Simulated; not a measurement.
# Rh4Sr2Sb4, RPBE: a self-consistent calculation at fixed positions

Program: an electronic-structure code (development build), plane waves with its own PAW datasets. The cell is a known structure type with other elements put in, at an estimated volume. It was generated, and needn't be a real material.

## Input

Lengths are in Å, energies in eV and positions fractional. Keys for the starting density, mixing and convergence are left out.

```yaml
crystal:
  lattice:
    - [2.0449354, 3.54192845, 0.0]
    - [-2.0449354, 3.54192845, 0.0]
    - [0.0, 0.0, 17.54240585]
  atoms:
    - { symbol: Rh, position: [0.33333, 0.33334, 0.1736] }
    - { symbol: Rh, position: [0.66667, 0.66666, 0.6736] }
    - { symbol: Rh, position: [0.33333, 0.33334, 0.3264] }
    - { symbol: Rh, position: [0.66667, 0.66666, 0.8264] }
    - { symbol: Sr, position: [0.0, 0.0, 0.0] }
    - { symbol: Sr, position: [0.0, 0.0, 0.5] }
    - { symbol: Sb, position: [0.33333, 0.33334, 0.60916] }
    - { symbol: Sb, position: [0.66667, 0.66666, 0.10916] }
    - { symbol: Sb, position: [0.33333, 0.33334, 0.89084] }
    - { symbol: Sb, position: [0.66667, 0.66666, 0.39084] }
kpoints:
  mp_grid: { grid: [5, 5, 1], shift: [0.0, 0.0, 0.0] }
magnetization:
  spin_polarized: false
scf:
  occupations: { method: cold, width: 0.0214 }
  lower_state_search: "off"
hamiltonian:
  pseudopotentials: { kind: paw }
  xc: rpbe
basis:
  ecutwfc: 420
```

## Result

- Free energy: -58716.7481 eV per cell, -5871.6748 eV per atom (its zero depends on the PAW datasets)
- Energy extrapolated to zero smearing: -58716.7473 eV per cell
- Valence electrons: 148
- k-points at the start of the run: 5
- Spin: not polarised

Electrons near each atom are the smooth valence density's integral over a sphere (radii in Å: Rh 1.40, Sr 1.40, Sb 1.40). The spheres may overlap, only waves up to 11 Å⁻¹ are summed, and the values aren't ionic charges.

| Atom | Electrons |
|---|---|
| Rh 1 | 16.15 |
| Rh 2 | 16.15 |
| Rh 3 | 16.15 |
| Rh 4 | 16.15 |
| Sr 5 | 8.23 |
| Sr 6 | 8.23 |
| Sb 7 | 13.29 |
| Sb 8 | 13.29 |
| Sb 9 | 13.29 |
| Sb 10 | 13.29 |

Long-wave Fourier components of the smooth valence density, as its integral over the cell times exp(-iG·r), in electrons:

| h k l | d, Å | Re | Im |
|---|---|---|---|
| 0 0 2 | 8.771 | -7.97 | 0.00 |
| 0 0 4 | 4.386 | -47.4 | 0.00 |
| 0 1 0 | 3.542 | -33.3 | 0.00 |
| 1 1 0 | 3.542 | -33.3 | 0.00 |
| 1 0 0 | 3.542 | -33.3 | 0.00 |
| 0 1 1 | 3.472 | -14.9 | 0.00 |
| 0 1 -1 | 3.472 | 14.9 | 0.00 |
| 1 1 1 | 3.472 | 14.9 | 0.00 |
| 1 1 -1 | 3.472 | -14.9 | 0.00 |
| 1 0 1 | 3.472 | -14.9 | 0.00 |
| 1 0 -1 | 3.472 | 14.9 | 0.00 |
| 0 1 2 | 3.284 | 19.4 | 0.00 |
| 0 1 -2 | 3.284 | 19.4 | 0.00 |
| 1 1 2 | 3.284 | 19.4 | 0.00 |

This state isn't known to be the ground state.
